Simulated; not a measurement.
# HgIO10H3Sb2Fe2F4, r2SCAN: a self-consistent calculation at fixed positions

Program: an electronic-structure code (development build), plane waves with its own PAW datasets. The cell is a stack of two films. It was generated, and needn't be a real material.

## Input

Lengths are in Å, energies in eV and positions fractional. Keys for the starting density, mixing and convergence are left out.

```yaml
crystal:
  lattice:
    - [4.752849, -0.071919, 0.014691]
    - [-0.415662, -5.569709, 0.021057]
    - [0.031776, -0.042223, 10.451993]
  atoms:
    - { symbol: Hg, position: [0.710443, 0.941192, 0.141547] }
    - { symbol: I, position: [0.174773, 0.405042, 0.145527] }
    - { symbol: O, position: [0.536632, 0.617218, 0.187748] }
    - { symbol: O, position: [0.300737, 0.175931, 0.212332] }
    - { symbol: O, position: [0.096481, 0.712374, 0.050294] }
    - { symbol: H, position: [0.311372, 0.724884, 0.068331] }
    - { symbol: O, position: [0.881474, 0.25009, 0.050006] }
    - { symbol: O, position: [0.836853, 0.96513, 0.377407] }
    - { symbol: H, position: [0.505157, 0.517145, 0.025868] }
    - { symbol: O, position: [0.026502, 0.495044, 0.286667] }
    - { symbol: H, position: [0.07463, 0.673541, 0.322302] }
    - { symbol: Sb, position: [0.566801, 0.596837, 0.573343] }
    - { symbol: Sb, position: [0.202419, 0.116804, 0.591572] }
    - { symbol: Fe, position: [0.663243, 0.992723, 0.841176] }
    - { symbol: Fe, position: [0.141445, 0.479171, 0.846736] }
    - { symbol: F, position: [0.936611, 0.77327, 0.795397] }
    - { symbol: F, position: [0.435736, 0.679339, 0.904721] }
    - { symbol: F, position: [0.349994, 0.203147, 0.91597] }
    - { symbol: F, position: [0.845623, 0.284658, 0.791311] }
    - { symbol: O, position: [0.473861, 0.932317, 0.681145] }
    - { symbol: O, position: [0.488487, 0.266198, 0.467534] }
    - { symbol: O, position: [0.320338, 0.752984, 0.477341] }
    - { symbol: O, position: [0.297695, 0.445814, 0.684111] }
kpoints:
  mp_grid: { grid: [4, 3, 2], shift: [0.0, 0.0, 0.0] }
magnetization:
  spin_polarized: false
scf:
  occupations: { method: fermi_dirac }
  lower_state_search: "off"
hamiltonian:
  pseudopotentials: { kind: paw }
  xc: r2scan
basis:
  ecutwfc: 500
```

## Result

- Free energy: -52271.4047 eV per cell, -2272.6698 eV per atom (its zero depends on the PAW datasets)
- Energy extrapolated to zero smearing: -52271.1671 eV per cell
- Valence electrons: 190
- k-points at the start of the run: 14
- Spin: not polarised

Electrons near each atom are the smooth valence density's integral over a sphere (radii in Å: Hg 1.40, I 1.40, O 0.95, H 0.66, Sb 1.40, Fe 1.40, F 0.96). The spheres may overlap, only waves up to 11 Å⁻¹ are summed, and the values aren't ionic charges.

| Atom | Electrons |
|---|---|
| Hg 1 | 18.66 |
| I 2 | 17.22 |
| O 3 | 5.64 |
| O 4 | 6.01 |
| O 5 | 5.83 |
| H 6 | 0.95 |
| O 7 | 5.74 |
| O 8 | 5.26 |
| H 9 | 0.46 |
| O 10 | 5.98 |
| H 11 | 0.75 |
| Sb 12 | 13.70 |
| Sb 13 | 13.22 |
| Fe 14 | 15.92 |
| Fe 15 | 16.39 |
| F 16 | 6.74 |
| F 17 | 6.77 |
| F 18 | 6.71 |
| F 19 | 6.80 |
| O 20 | 5.75 |
| O 21 | 5.58 |
| O 22 | 5.72 |
| O 23 | 5.86 |

Long-wave Fourier components of the smooth valence density, as its integral over the cell times exp(-iG·r), in electrons:

| h k l | d, Å | Re | Im |
|---|---|---|---|
| 0 0 1 | 10.452 | 23.8 | 15.3 |
| 0 1 0 | 5.575 | -2.66 | -2.70 |
| 0 0 2 | 5.226 | -11.7 | -15.4 |
| 0 1 1 | 4.935 | -1.78 | -1.60 |
| 0 1 -1 | 4.903 | -1.96 | -2.07 |
| 1 0 0 | 4.745 | -9.31 | -13.0 |
| 1 0 1 | 4.331 | 19.2 | -0.21 |
| 1 0 -1 | 4.310 | 9.28 | 14.5 |
| 0 1 2 | 3.828 | -0.98 | 1.98 |
| 0 1 -2 | 3.798 | 2.51 | 3.52 |
| 1 -1 0 | 3.724 | 4.17 | 48.3 |
| 1 0 2 | 3.525 | -19.8 | -0.45 |
| 1 1 0 | 3.512 | -29.8 | 24.1 |
| 1 -1 -1 | 3.508 | -20.7 | 35.8 |

This state isn't known to be the ground state.
